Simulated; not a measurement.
# Th2Br8, PBE: a self-consistent calculation at fixed positions

Program: an electronic-structure code (development build), plane waves with its own PAW datasets. The cell is strained, with displaced atoms. It was generated, and needn't be a real material.

## Input

Lengths are in Å, energies in eV and positions fractional. Keys for the starting density, mixing and convergence are left out.

```yaml
crystal:
  lattice:
    - [-4.462448, 4.475492, 4.000375]
    - [4.451196, -4.406644, 3.910538]
    - [4.445227, 4.389423, -3.923157]
  atoms:
    - { symbol: Th, position: [0.130579, 0.884349, 0.255012] }
    - { symbol: Th, position: [0.871207, 0.121942, 0.760436] }
    - { symbol: Br, position: [0.355448, 0.78539, 0.546487] }
    - { symbol: Br, position: [0.785194, 0.752819, 0.455032] }
    - { symbol: Br, position: [0.73446, 0.797531, 0.944109] }
    - { symbol: Br, position: [0.800614, 0.358714, 0.084566] }
    - { symbol: Br, position: [0.644725, 0.199375, 0.440916] }
    - { symbol: Br, position: [0.190145, 0.621963, 0.939474] }
    - { symbol: Br, position: [0.277241, 0.196265, 0.025659] }
    - { symbol: Br, position: [0.208368, 0.280146, 0.543439] }
kpoints:
  mp_grid: { grid: [3, 3, 3], shift: [0.5, 0.5, 0.0] }
magnetization:
  spin_polarized: false
scf:
  occupations: { method: fermi_dirac, width: 0.0407 }
  lower_state_search: "off"
hamiltonian:
  pseudopotentials: { kind: paw }
  xc: pbe
basis:
  ecutwfc: 420
```

## Result

- Free energy: -48749.6555 eV per cell, -4874.9655 eV per atom (its zero depends on the PAW datasets)
- Energy extrapolated to zero smearing: -48749.6555 eV per cell
- Valence electrons: 80
- k-points at the start of the run: 14
- Spin: not polarised

Electrons near each atom are the smooth valence density's integral over a sphere (radii in Å: Th 1.40, Br 1.40). The spheres may overlap, only waves up to 11 Å⁻¹ are summed, and the values aren't ionic charges.

| Atom | Electrons |
|---|---|
| Th 1 | 8.46 |
| Th 2 | 8.52 |
| Br 3 | 6.15 |
| Br 4 | 6.17 |
| Br 5 | 6.14 |
| Br 6 | 6.12 |
| Br 7 | 6.14 |
| Br 8 | 6.14 |
| Br 9 | 6.12 |
| Br 10 | 6.12 |

Long-wave Fourier components of the smooth valence density, as its integral over the cell times exp(-iG·r), in electrons:

| h k l | d, Å | Re | Im |
|---|---|---|---|
| 1 -1 0 | 6.291 | 0.07 | 1.64 |
| 0 0 1 | 6.267 | -0.26 | -0.20 |
| 1 0 0 | 5.953 | 9.77 | 0.16 |
| 1 0 -1 | 5.920 | 10.7 | -0.03 |
| 0 1 0 | 5.903 | 10.4 | -0.46 |
| 0 1 -1 | 5.851 | -9.74 | -1.00 |
| 1 -1 -1 | 4.448 | 17.7 | -2.59 |
| 1 -1 1 | 4.432 | -17.5 | 0.50 |
| 1 1 -1 | 3.955 | 0.82 | 1.23 |
| 2 -1 0 | 3.575 | -0.61 | 0.60 |
| 2 -1 -1 | 3.571 | -2.28 | 0.74 |
| 1 0 1 | 3.562 | 1.82 | 0.26 |
| 0 1 1 | 3.555 | -1.17 | -0.91 |
| 1 -2 0 | 3.542 | 3.18 | -1.89 |

This state isn't known to be the ground state.
